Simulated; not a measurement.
# Ag2Ga2Se4, a composed functional: a self-consistent calculation at fixed positions

Program: an electronic-structure code (development build), plane waves with its own PAW datasets. The cell matches entry 1509352 of the Crystallography Open Database, at 1.028 times its volume per atom.

## Input

Lengths are in Å, energies in eV and positions fractional. Keys for the starting density, mixing and convergence are left out.

```yaml
crystal:
  lattice:
    - [0.0, 6.047494, 0.0]
    - [6.047494, 0.0, 0.0]
    - [3.023747, 3.023747, -5.491804]
  atoms:
    - { symbol: Ag, position: [0.0, 0.0, 0.0] }
    - { symbol: Ag, position: [0.75, 0.25, 0.5] }
    - { symbol: Ga, position: [0.5, 0.5, 0.0] }
    - { symbol: Ga, position: [0.25, 0.75, 0.5] }
    - { symbol: Se, position: [0.375, 0.4133, 0.75] }
    - { symbol: Se, position: [0.5867, 0.125, 0.25] }
    - { symbol: Se, position: [0.875, 0.8367, 0.75] }
    - { symbol: Se, position: [0.1633, 0.625, 0.25] }
kpoints:
  mp_grid: { grid: [4, 4, 4], shift: [0.0, 0.0, 0.0] }
magnetization:
  spin_polarized: false
scf:
  occupations: { method: gaussian, width: 0.0226 }
  lower_state_search: "off"
hamiltonian:
  pseudopotentials: { kind: paw }
  xc: { exchange: r2scan, correlation: pbesol }
basis:
  ecutwfc: 500
```

## Result

- Free energy: -44756.7235 eV per cell, -5594.5904 eV per atom (its zero depends on the PAW datasets)
- Energy extrapolated to zero smearing: -44756.7235 eV per cell
- Valence electrons: 128
- k-points at the start of the run: 13
- Spin: not polarised

Electrons near each atom are the smooth valence density's integral over a sphere (radii in Å: Ag 1.40, Ga 1.40, Se 1.40). The spheres may overlap, only waves up to 11 Å⁻¹ are summed, and the values aren't ionic charges.

| Atom | Electrons |
|---|---|
| Ag 1 | 18.02 |
| Ag 2 | 18.02 |
| Ga 3 | 12.12 |
| Ga 4 | 12.12 |
| Se 5 | 15.17 |
| Se 6 | 15.17 |
| Se 7 | 15.17 |
| Se 8 | 15.17 |

Long-wave Fourier components of the smooth valence density, as its integral over the cell times exp(-iG·r), in electrons:

| h k l | d, Å | Re | Im |
|---|---|---|---|
| 0 1 0 | 5.298 | 0.58 | -0.58 |
| 0 1 1 | 5.298 | 0.58 | 0.58 |
| 1 0 0 | 5.298 | 0.58 | 0.58 |
| 1 0 1 | 5.298 | 0.58 | -0.58 |
| 1 1 0 | 3.374 | 46.4 | 45.5 |
| 1 1 2 | 3.374 | 46.4 | -45.5 |
| 1 -1 1 | 3.374 | 46.4 | 45.5 |
| 1 -1 -1 | 3.374 | 46.4 | -45.5 |
| 0 1 2 | 3.132 | 7.71 | -7.71 |
| 0 1 -1 | 3.132 | 7.71 | 7.71 |
| 1 0 2 | 3.132 | 7.71 | 7.71 |
| 1 0 -1 | 3.132 | 7.71 | -7.71 |
| 0 2 1 | 3.024 | 2.30 | 0.00 |
| 2 0 1 | 3.024 | 2.30 | 0.00 |

This state isn't known to be the ground state.
